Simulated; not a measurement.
# Ti2O4, a composed functional: a self-consistent calculation at fixed positions

Program: an electronic-structure code (development build), plane waves with its own PAW datasets. The cell matches entry 1530151 of the Crystallography Open Database, at 1.000 times its volume per atom.

## Input

Lengths are in Å, energies in eV and positions fractional. Keys for the starting density, mixing and convergence are left out.

```yaml
crystal:
  lattice:
    - [-1.89, 1.89, 4.755]
    - [1.89, -1.89, 4.755]
    - [1.89, 1.89, -4.755]
  atoms:
    - { symbol: Ti, position: [0.0, 0.0, 0.0] }
    - { symbol: Ti, position: [0.75, 0.25, 0.5] }
    - { symbol: O, position: [0.1775, 0.1775, 0.0] }
    - { symbol: O, position: [0.9275, 0.4275, 0.5] }
    - { symbol: O, position: [0.5725, 0.0725, 0.5] }
    - { symbol: O, position: [0.8225, 0.8225, 0.0] }
kpoints:
  mp_grid: { grid: [5, 5, 7], shift: [0.5, 0.5, 0.0] }
magnetization:
  spin_polarized: false
scf:
  occupations: { method: fermi_dirac }
  lower_state_search: "off"
hamiltonian:
  pseudopotentials: { kind: paw }
  xc: { exchange: r2scan, correlation: pbesol }
basis:
  ecutwfc: 500
```

## Result

- Free energy: -7300.8224 eV per cell, -1216.8037 eV per atom (its zero depends on the PAW datasets)
- Energy extrapolated to zero smearing: -7300.8224 eV per cell
- Valence electrons: 48
- k-points at the start of the run: 54
- Spin: not polarised

Electrons near each atom are the smooth valence density's integral over a sphere (radii in Å: Ti 1.40, O 0.95). The spheres may overlap, only waves up to 11 Å⁻¹ are summed, and the values aren't ionic charges.

| Atom | Electrons |
|---|---|
| Ti 1 | 12.98 |
| Ti 2 | 12.98 |
| O 3 | 5.96 |
| O 4 | 5.96 |
| O 5 | 5.96 |
| O 6 | 5.96 |

Long-wave Fourier components of the smooth valence density, as its integral over the cell times exp(-iG·r), in electrons:

| h k l | d, Å | Re | Im |
|---|---|---|---|
| 1 0 -1 | 3.513 | 12.3 | -12.3 |
| 0 1 0 | 3.513 | 12.3 | -12.3 |
| 0 1 -1 | 3.513 | 12.3 | 12.3 |
| 1 0 0 | 3.513 | 12.3 | 12.3 |
| 2 1 -2 | 2.429 | -1.69 | -1.69 |
| 1 2 -2 | 2.429 | -1.69 | 1.69 |
| 1 2 -1 | 2.429 | -1.69 | -1.69 |
| 2 1 -1 | 2.429 | -1.69 | 1.69 |
| 2 2 -2 | 2.377 | 7.73 | 0.00 |
| 2 0 -1 | 2.330 | 2.36 | 0.00 |
| 0 2 -1 | 2.330 | 2.36 | 0.00 |
| 1 1 0 | 2.330 | 2.36 | 0.00 |
| 1 1 -2 | 2.330 | 2.36 | 0.00 |
| 1 -1 1 | 1.890 | 20.6 | 0.00 |

This state isn't known to be the ground state.
